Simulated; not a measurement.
# Ba4Zn4As6, r2SCAN: a self-consistent calculation at fixed positions

Program: an electronic-structure code (development build), plane waves with its own PAW datasets. The cell is a known structure type with other elements put in, at an estimated volume. It was generated, and needn't be a real material.

## Input

Lengths are in Å, energies in eV and positions fractional. Keys for the starting density, mixing and convergence are left out.

```yaml
crystal:
  lattice:
    - [0.0, 4.438825, 0.0]
    - [8.389031, -2.219413, 0.0]
    - [-0.975932, 2.219413, -9.96757]
  atoms:
    - { symbol: Ba, position: [0.26893, 0.86953, 0.33167] }
    - { symbol: Ba, position: [0.73107, 0.13047, 0.66833] }
    - { symbol: Ba, position: [0.39225, 0.73694, 0.95244] }
    - { symbol: Ba, position: [0.60775, 0.26306, 0.04756] }
    - { symbol: Zn, position: [0.04089, 0.76657, 0.68479] }
    - { symbol: Zn, position: [0.95911, 0.23343, 0.31521] }
    - { symbol: Zn, position: [0.41066, 0.47289, 0.65157] }
    - { symbol: Zn, position: [0.58934, 0.52711, 0.34843] }
    - { symbol: As, position: [0.0722, 0.02698, 0.88258] }
    - { symbol: As, position: [0.9278, 0.97302, 0.11742] }
    - { symbol: As, position: [0.15243, 0.50454, 0.19968] }
    - { symbol: As, position: [0.84757, 0.49546, 0.80032] }
    - { symbol: As, position: [0.38406, 0.22939, 0.46127] }
    - { symbol: As, position: [0.61594, 0.77061, 0.53873] }
kpoints:
  mp_grid: { grid: [4, 2, 2], shift: [0.0, 0.0, 0.5] }
magnetization:
  spin_polarized: false
scf:
  occupations: { method: fermi_dirac, width: 0.0207 }
  lower_state_search: "off"
hamiltonian:
  pseudopotentials: { kind: paw }
  xc: r2scan
basis:
  ecutwfc: 500
```

## Result

- Free energy: -66360.7602 eV per cell, -4740.0543 eV per atom (its zero depends on the PAW datasets)
- Energy extrapolated to zero smearing: -66360.7602 eV per cell
- Valence electrons: 178
- k-points at the start of the run: 8
- Spin: not polarised

Electrons near each atom are the smooth valence density's integral over a sphere (radii in Å: Ba 1.40, Zn 1.40, As 1.40). The spheres may overlap, only waves up to 11 Å⁻¹ are summed, and the values aren't ionic charges.

| Atom | Electrons |
|---|---|
| Ba 1 | 7.44 |
| Ba 2 | 7.44 |
| Ba 3 | 7.37 |
| Ba 4 | 7.37 |
| Zn 5 | 11.10 |
| Zn 6 | 11.10 |
| Zn 7 | 11.06 |
| Zn 8 | 11.06 |
| As 9 | 14.16 |
| As 10 | 14.16 |
| As 11 | 14.13 |
| As 12 | 14.13 |
| As 13 | 14.13 |
| As 14 | 14.13 |

Long-wave Fourier components of the smooth valence density, as its integral over the cell times exp(-iG·r), in electrons:

| h k l | d, Å | Re | Im |
|---|---|---|---|
| 0 0 1 | 9.968 | -11.9 | 0.00 |
| 0 1 0 | 8.349 | -6.62 | 0.00 |
| 0 1 -1 | 6.731 | 27.7 | 0.00 |
| 0 1 1 | 6.114 | -1.02 | 0.00 |
| 0 0 2 | 4.984 | -12.5 | 0.00 |
| 0 1 -2 | 4.476 | 11.8 | 0.00 |
| 1 -1 1 | 4.216 | 10.1 | 0.00 |
| 1 0 0 | 4.216 | 10.1 | 0.00 |
| 0 2 0 | 4.175 | 11.5 | 0.00 |
| 1 0 1 | 4.172 | 22.4 | 0.00 |
| 1 -1 0 | 4.172 | 22.4 | 0.00 |
| 0 1 2 | 4.107 | 38.7 | 0.00 |
| 0 2 -1 | 3.992 | 30.6 | 0.00 |
| 0 2 1 | 3.723 | 35.6 | 0.00 |

This state isn't known to be the ground state.
